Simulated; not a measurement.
# O7Au3Mn2, r2SCAN: a self-consistent calculation at fixed positions

Program: an electronic-structure code (development build), plane waves with its own PAW datasets. The cell is a known structure type with other elements put in, at an estimated volume. It was generated, and needn't be a real material.

## Input

Lengths are in Å, energies in eV and positions fractional. Keys for the starting density, mixing and convergence are left out.

```yaml
crystal:
  lattice:
    - [0.0, 3.55216, 0.0]
    - [3.55216, 0.0, 0.0]
    - [1.77608, 1.77608, -9.36521]
  atoms:
    - { symbol: O, position: [0.0, 0.0, 0.0] }
    - { symbol: Au, position: [0.3114, 0.3114, 0.3772] }
    - { symbol: Au, position: [0.6886, 0.6886, 0.6228] }
    - { symbol: O, position: [0.5872, 0.0872, 0.8256] }
    - { symbol: O, position: [0.0872, 0.5872, 0.8256] }
    - { symbol: O, position: [0.4128, 0.9128, 0.1744] }
    - { symbol: O, position: [0.9128, 0.4128, 0.1744] }
    - { symbol: Mn, position: [0.0987, 0.0987, 0.8026] }
    - { symbol: Mn, position: [0.9013, 0.9013, 0.1974] }
    - { symbol: O, position: [0.1999, 0.1999, 0.6002] }
    - { symbol: O, position: [0.8001, 0.8001, 0.3998] }
    - { symbol: Au, position: [0.5, 0.5, 0.0] }
kpoints:
  mp_grid: { grid: [5, 5, 2], shift: [0.0, 0.0, 0.0] }
magnetization:
  spin_polarized: false
scf:
  occupations: { method: fermi_dirac }
  lower_state_search: "off"
hamiltonian:
  pseudopotentials: { kind: paw }
  xc: r2scan
basis:
  ecutwfc: 500
```

## Result

- Free energy: -51261.9315 eV per cell, -4271.8276 eV per atom (its zero depends on the PAW datasets)
- Energy extrapolated to zero smearing: -51261.7429 eV per cell
- Valence electrons: 129
- k-points at the start of the run: 18
- Spin: not polarised

Electrons near each atom are the smooth valence density's integral over a sphere (radii in Å: O 0.95, Au 1.40, Mn 1.40). The spheres may overlap, only waves up to 11 Å⁻¹ are summed, and the values aren't ionic charges.

| Atom | Electrons |
|---|---|
| O 1 | 5.75 |
| Au 2 | 17.72 |
| Au 3 | 17.72 |
| O 4 | 5.80 |
| O 5 | 5.80 |
| O 6 | 5.80 |
| O 7 | 5.80 |
| Mn 8 | 17.02 |
| Mn 9 | 17.02 |
| O 10 | 5.61 |
| O 11 | 5.61 |
| Au 12 | 17.69 |

Long-wave Fourier components of the smooth valence density, as its integral over the cell times exp(-iG·r), in electrons:

| h k l | d, Å | Re | Im |
|---|---|---|---|
| 0 0 1 | 9.365 | 8.51 | 0.00 |
| 0 0 2 | 4.683 | -7.34 | 0.00 |
| 0 1 0 | 3.490 | 2.85 | 0.00 |
| 0 1 1 | 3.490 | 2.85 | 0.00 |
| 1 0 0 | 3.490 | 2.85 | 0.00 |
| 1 0 1 | 3.490 | 2.85 | 0.00 |
| 0 0 3 | 3.122 | 0.52 | 0.00 |
| 0 1 2 | 3.087 | 1.30 | 0.00 |
| 0 1 -1 | 3.087 | 1.30 | 0.00 |
| 1 0 2 | 3.087 | 1.30 | 0.00 |
| 1 0 -1 | 3.087 | 1.30 | 0.00 |
| 0 1 3 | 2.578 | -35.7 | 0.00 |
| 0 1 -2 | 2.578 | -35.7 | 0.00 |
| 1 0 3 | 2.578 | -35.7 | 0.00 |

This state isn't known to be the ground state.
